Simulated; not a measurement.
# GeAs2S6K2, r2SCAN: a self-consistent calculation at fixed positions

Program: an electronic-structure code (development build), plane waves with its own PAW datasets. The cell is a known structure type with other elements put in, then strained and with its atoms displaced. It was generated, and needn't be a real material.

## Input

Lengths are in Å, energies in eV and positions fractional. Keys for the starting density, mixing and convergence are left out.

```yaml
crystal:
  lattice:
    - [3.364431, 5.824974, -0.102415]
    - [-3.181394, 5.719298, -0.126137]
    - [0.025441, -0.141522, 7.226622]
  atoms:
    - { symbol: Ge, position: [0.992664, 0.005697, 0.989328] }
    - { symbol: As, position: [0.334152, 0.332835, 0.077504] }
    - { symbol: As, position: [0.675383, 0.665322, 0.925651] }
    - { symbol: S, position: [0.112861, 0.218751, 0.227699] }
    - { symbol: S, position: [0.682747, 0.095971, 0.21646] }
    - { symbol: S, position: [0.222205, 0.660112, 0.222722] }
    - { symbol: S, position: [0.875541, 0.781766, 0.792995] }
    - { symbol: S, position: [0.352213, 0.879238, 0.778534] }
    - { symbol: S, position: [0.770436, 0.341609, 0.768059] }
    - { symbol: K, position: [0.335243, 0.320466, 0.605888] }
    - { symbol: K, position: [0.666469, 0.670467, 0.410058] }
kpoints:
  mp_grid: { grid: [3, 3, 3], shift: [0.5, 0.5, 0.5] }
magnetization:
  spin_polarized: false
scf:
  occupations: { method: fermi_dirac, width: 0.0482 }
  lower_state_search: "off"
hamiltonian:
  pseudopotentials: { kind: paw }
  xc: r2scan
basis:
  ecutwfc: 500
```

## Result

- Free energy: -22558.2342 eV per cell, -2050.7486 eV per atom (its zero depends on the PAW datasets)
- Energy extrapolated to zero smearing: -22558.2342 eV per cell
- Valence electrons: 98
- k-points at the start of the run: 14
- Spin: not polarised

Electrons near each atom are the smooth valence density's integral over a sphere (radii in Å: Ge 1.40, As 1.40, S 1.32, K 1.40). The spheres may overlap, only waves up to 11 Å⁻¹ are summed, and the values aren't ionic charges.

| Atom | Electrons |
|---|---|
| Ge 1 | 12.73 |
| As 2 | 14.31 |
| As 3 | 14.54 |
| S 4 | 5.30 |
| S 5 | 5.33 |
| S 6 | 5.42 |
| S 7 | 5.48 |
| S 8 | 5.39 |
| S 9 | 5.40 |
| K 10 | 7.82 |
| K 11 | 7.83 |

Long-wave Fourier components of the smooth valence density, as its integral over the cell times exp(-iG·r), in electrons:

| h k l | d, Å | Re | Im |
|---|---|---|---|
| 0 0 1 | 7.222 | 30.0 | 1.14 |
| 1 0 0 | 5.771 | -4.09 | 1.78 |
| 1 1 0 | 5.766 | -5.62 | 0.15 |
| 0 1 0 | 5.614 | -3.43 | -0.08 |
| 1 1 -1 | 4.596 | -3.58 | 1.62 |
| 1 0 -1 | 4.537 | 16.9 | 1.37 |
| 0 1 -1 | 4.490 | 15.2 | -0.18 |
| 1 0 1 | 4.481 | -2.77 | 0.51 |
| 1 1 1 | 4.422 | 15.6 | 1.34 |
| 0 1 1 | 4.377 | -2.53 | 0.49 |
| 0 0 2 | 3.611 | 7.89 | 0.96 |
| 2 1 0 | 3.362 | 35.3 | 0.21 |
| 1 -1 0 | 3.272 | 35.4 | 0.78 |
| 1 2 0 | 3.269 | 34.5 | -0.15 |

This state isn't known to be the ground state.
